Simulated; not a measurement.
# GaAs, PBEsol with spin-orbit coupling: a self-consistent calculation at fixed positions

Program: an electronic-structure code (development build), plane waves with its own PAW datasets. The cell is a known structure type with other elements put in, then strained and with its atoms displaced. It was generated, and needn't be a real material.

## Input

Lengths are in Å, energies in eV and positions fractional. Keys for the starting density, mixing and convergence are left out.

```yaml
crystal:
  lattice:
    - [0.118722, 2.800067, 2.834809]
    - [2.970598, 0.064728, 2.888803]
    - [2.944494, 2.827957, 0.090832]
  atoms:
    - { symbol: Ga, position: [0.008387, 0.996272, 0.999215] }
    - { symbol: As, position: [0.245721, 0.250271, 0.25471] }
kpoints:
  mp_grid: { grid: [6, 6, 6], shift: [0.0, 0.0, 0.0] }
magnetization:
  noncollinear: true
  spin_orbit: true
scf:
  occupations: { method: fermi_dirac }
hamiltonian:
  pseudopotentials: { kind: paw_fr }
  xc: pbesol
basis:
  ecutwfc: 420
```

## Result

- Free energy: -8556.9926 eV per cell, -4278.4963 eV per atom (its zero depends on the PAW datasets)
- Energy extrapolated to zero smearing: -8556.9916 eV per cell
- Valence electrons: 28
- k-points at the start of the run: 112
- Spin: spinor wavefunctions, with every site's spin moment under 0.01 μB

Electrons near each atom are the smooth valence density's integral over a sphere (radii in Å: Ga 1.40, As 1.40). The spheres may overlap, only waves up to 11 Å⁻¹ are summed, and the values aren't ionic charges.

| Atom | Electrons |
|---|---|
| Ga 1 | 12.14 |
| As 2 | 14.22 |

Long-wave Fourier components of the smooth valence density, as its integral over the cell times exp(-iG·r), in electrons:

| h k l | d, Å | Re | Im |
|---|---|---|---|
| 1 1 1 | 3.373 | 9.67 | 10.6 |
| 0 1 0 | 3.272 | 9.46 | -10.4 |
| 0 0 1 | 3.234 | 9.11 | -10.5 |
| 1 0 0 | 3.193 | 9.63 | -11.0 |
| 0 1 1 | 2.894 | -0.96 | 0.56 |
| 1 1 0 | 2.813 | -0.89 | -0.49 |
| 1 0 1 | 2.780 | -0.87 | -0.38 |
| 1 2 1 | 2.070 | 14.5 | -0.05 |
| 1 1 2 | 2.038 | 14.3 | -0.38 |
| 2 1 1 | 1.990 | 14.0 | -0.37 |
| 1 -1 0 | 1.974 | 13.9 | -0.32 |
| 1 0 -1 | 1.968 | 13.8 | 0.00 |
| 0 1 -1 | 1.966 | 13.8 | 0.32 |
| 1 2 2 | 1.778 | 6.01 | -6.19 |

This state isn't known to be the ground state.
